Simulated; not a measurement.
# NiSnF6Mo4Hf2, a composed functional: a self-consistent calculation at fixed positions

Program: an electronic-structure code (development build), plane waves with its own PAW datasets. The cell is a stack of two films. It was generated, and needn't be a real material.

## Input

Lengths are in Å, energies in eV and positions fractional. Keys for the starting density, mixing and convergence are left out.

```yaml
crystal:
  lattice:
    - [5.334906, -0.000222, 0.000481]
    - [2.667644, -4.615826, -0.00096]
    - [0.000895, 0.00258, 9.921125]
  atoms:
    - { symbol: Ni, position: [0.205262, 0.102003, 0.394805] }
    - { symbol: Sn, position: [0.878603, 0.775251, 0.171225] }
    - { symbol: F, position: [0.596131, 0.136656, 0.275986] }
    - { symbol: F, position: [0.217096, 0.699856, 0.288051] }
    - { symbol: F, position: [0.788433, 0.510359, 0.280323] }
    - { symbol: F, position: [0.183541, 0.416854, 0.066584] }
    - { symbol: F, position: [0.539917, 0.843053, 0.060996] }
    - { symbol: F, position: [0.92877, 0.044943, 0.061374] }
    - { symbol: Mo, position: [0.602827, 0.92007, 0.865247] }
    - { symbol: Mo, position: [0.550054, 0.485118, 0.872273] }
    - { symbol: Mo, position: [0.406867, 0.787512, 0.641889] }
    - { symbol: Mo, position: [0.076249, 0.959883, 0.858272] }
    - { symbol: Hf, position: [0.706537, 0.152287, 0.564412] }
    - { symbol: Hf, position: [0.046187, 0.477559, 0.69916] }
kpoints:
  mp_grid: { grid: [4, 4, 2], shift: [0.0, 0.0, 0.5] }
magnetization:
  spin_polarized: false
scf:
  occupations: { method: fermi_dirac, width: 0.0162 }
  lower_state_search: "off"
hamiltonian:
  pseudopotentials: { kind: paw }
  xc: { exchange: r2scan, correlation: pbesol }
basis:
  ecutwfc: 500
```

## Result

- Free energy: -68147.6166 eV per cell, -4867.6869 eV per atom (its zero depends on the PAW datasets)
- Energy extrapolated to zero smearing: -68147.6119 eV per cell
- Valence electrons: 182
- k-points at the start of the run: 16
- Spin: not polarised

Electrons near each atom are the smooth valence density's integral over a sphere (radii in Å: Ni 1.38, Sn 1.40, F 0.96, Mo 1.40, Hf 1.40). The spheres may overlap, only waves up to 11 Å⁻¹ are summed, and the values aren't ionic charges.

| Atom | Electrons |
|---|---|
| Ni 1 | 17.02 |
| Sn 2 | 12.68 |
| F 3 | 6.72 |
| F 4 | 6.72 |
| F 5 | 6.72 |
| F 6 | 6.71 |
| F 7 | 6.82 |
| F 8 | 6.82 |
| Mo 9 | 12.91 |
| Mo 10 | 12.74 |
| Mo 11 | 12.54 |
| Mo 12 | 12.83 |
| Hf 13 | 23.62 |
| Hf 14 | 23.78 |

Long-wave Fourier components of the smooth valence density, as its integral over the cell times exp(-iG·r), in electrons:

| h k l | d, Å | Re | Im |
|---|---|---|---|
| 0 0 1 | 9.921 | -5.53 | 22.9 |
| 0 0 2 | 4.961 | -15.8 | -6.80 |
| 1 1 0 | 4.619 | -6.06 | 4.28 |
| 1 0 0 | 4.619 | 8.46 | 7.33 |
| 0 1 0 | 4.616 | 16.6 | -0.39 |
| 1 0 1 | 4.188 | -1.31 | 0.35 |
| 1 1 -1 | 4.188 | -6.23 | 0.83 |
| 1 1 1 | 4.187 | -1.33 | 6.27 |
| 1 0 -1 | 4.187 | 1.48 | 7.18 |
| 0 1 -1 | 4.186 | -6.59 | 37.9 |
| 0 1 1 | 4.184 | -4.00 | 13.9 |
| 1 0 2 | 3.381 | 2.49 | -4.28 |
| 1 1 -2 | 3.381 | -7.28 | -11.2 |
| 1 1 2 | 3.380 | 43.2 | 10.5 |

This state isn't known to be the ground state.
